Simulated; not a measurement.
# Mn2Al2F10, a composed functional: a self-consistent calculation at fixed positions

Program: an electronic-structure code (development build), plane waves with its own PAW datasets. The cell is strained, with displaced atoms. It was generated, and needn't be a real material.

## Input

Lengths are in Å, energies in eV and positions fractional. Keys for the starting density, mixing and convergence are left out.

```yaml
crystal:
  lattice:
    - [3.580497, -0.011089, -0.057136]
    - [1.805494, -4.884339, -0.033619]
    - [0.152051, -0.009777, -9.524938]
  atoms:
    - { symbol: Mn, position: [0.494731, 0.000138, 0.003307] }
    - { symbol: Mn, position: [0.497375, 0.989376, 0.496628] }
    - { symbol: Al, position: [0.169508, 0.609814, 0.749169] }
    - { symbol: Al, position: [0.797355, 0.421157, 0.240583] }
    - { symbol: F, position: [0.327795, 0.351934, 0.881604] }
    - { symbol: F, position: [0.679084, 0.66183, 0.382932] }
    - { symbol: F, position: [0.678882, 0.660112, 0.117923] }
    - { symbol: F, position: [0.319151, 0.342698, 0.617349] }
    - { symbol: F, position: [0.078437, 0.840876, 0.877907] }
    - { symbol: F, position: [0.927771, 0.146827, 0.383349] }
    - { symbol: F, position: [0.922227, 0.158179, 0.117467] }
    - { symbol: F, position: [0.052608, 0.852546, 0.615306] }
    - { symbol: F, position: [0.673776, 0.611703, 0.749922] }
    - { symbol: F, position: [0.307077, 0.389295, 0.246723] }
kpoints:
  mp_grid: { grid: [5, 4, 2], shift: [0.0, 0.0, 0.5] }
magnetization:
  spin_polarized: false
scf:
  occupations: { method: fermi_dirac }
  lower_state_search: "off"
hamiltonian:
  pseudopotentials: { kind: paw }
  xc:
    exchange: { pbe: { weight: 1.0, kappa: 1.126, mu: 0.1295 } }
    correlation: { pbe: { weight: 1.0, beta: 0.0887 } }
basis:
  ecutwfc: 420
```

## Result

- Free energy: -16767.0668 eV per cell, -1197.6476 eV per atom (its zero depends on the PAW datasets)
- Energy extrapolated to zero smearing: -16766.7444 eV per cell
- Valence electrons: 106
- k-points at the start of the run: 20
- Spin: not polarised

Electrons near each atom are the smooth valence density's integral over a sphere (radii in Å: Mn 1.40, Al 1.40, F 0.96). The spheres may overlap, only waves up to 11 Å⁻¹ are summed, and the values aren't ionic charges.

| Atom | Electrons |
|---|---|
| Mn 1 | 14.08 |
| Mn 2 | 14.16 |
| Al 3 | 5.54 |
| Al 4 | 5.34 |
| F 5 | 6.76 |
| F 6 | 6.77 |
| F 7 | 6.82 |
| F 8 | 6.75 |
| F 9 | 6.78 |
| F 10 | 6.71 |
| F 11 | 6.76 |
| F 12 | 6.76 |
| F 13 | 6.83 |
| F 14 | 6.83 |

Long-wave Fourier components of the smooth valence density, as its integral over the cell times exp(-iG·r), in electrons:

| h k l | d, Å | Re | Im |
|---|---|---|---|
| 0 0 1 | 9.521 | -0.02 | -0.42 |
| 0 1 0 | 4.879 | 13.4 | 1.42 |
| 0 0 2 | 4.761 | 14.2 | -0.37 |
| 0 1 1 | 4.345 | -9.98 | -1.70 |
| 0 1 -1 | 4.338 | 7.95 | -0.16 |
| 0 1 2 | 3.410 | 30.9 | 0.51 |
| 0 1 -2 | 3.404 | 32.7 | 0.37 |
| 1 1 0 | 3.367 | -16.5 | -0.40 |
| 1 0 0 | 3.353 | -15.4 | -0.08 |
| 1 1 1 | 3.205 | -10.5 | 1.63 |
| 1 0 1 | 3.192 | 10.1 | -0.54 |
| 0 0 3 | 3.174 | -1.24 | -1.63 |
| 1 1 -1 | 3.144 | 11.1 | -1.05 |
| 1 0 -1 | 3.134 | -11.4 | -0.64 |

This state isn't known to be the ground state.
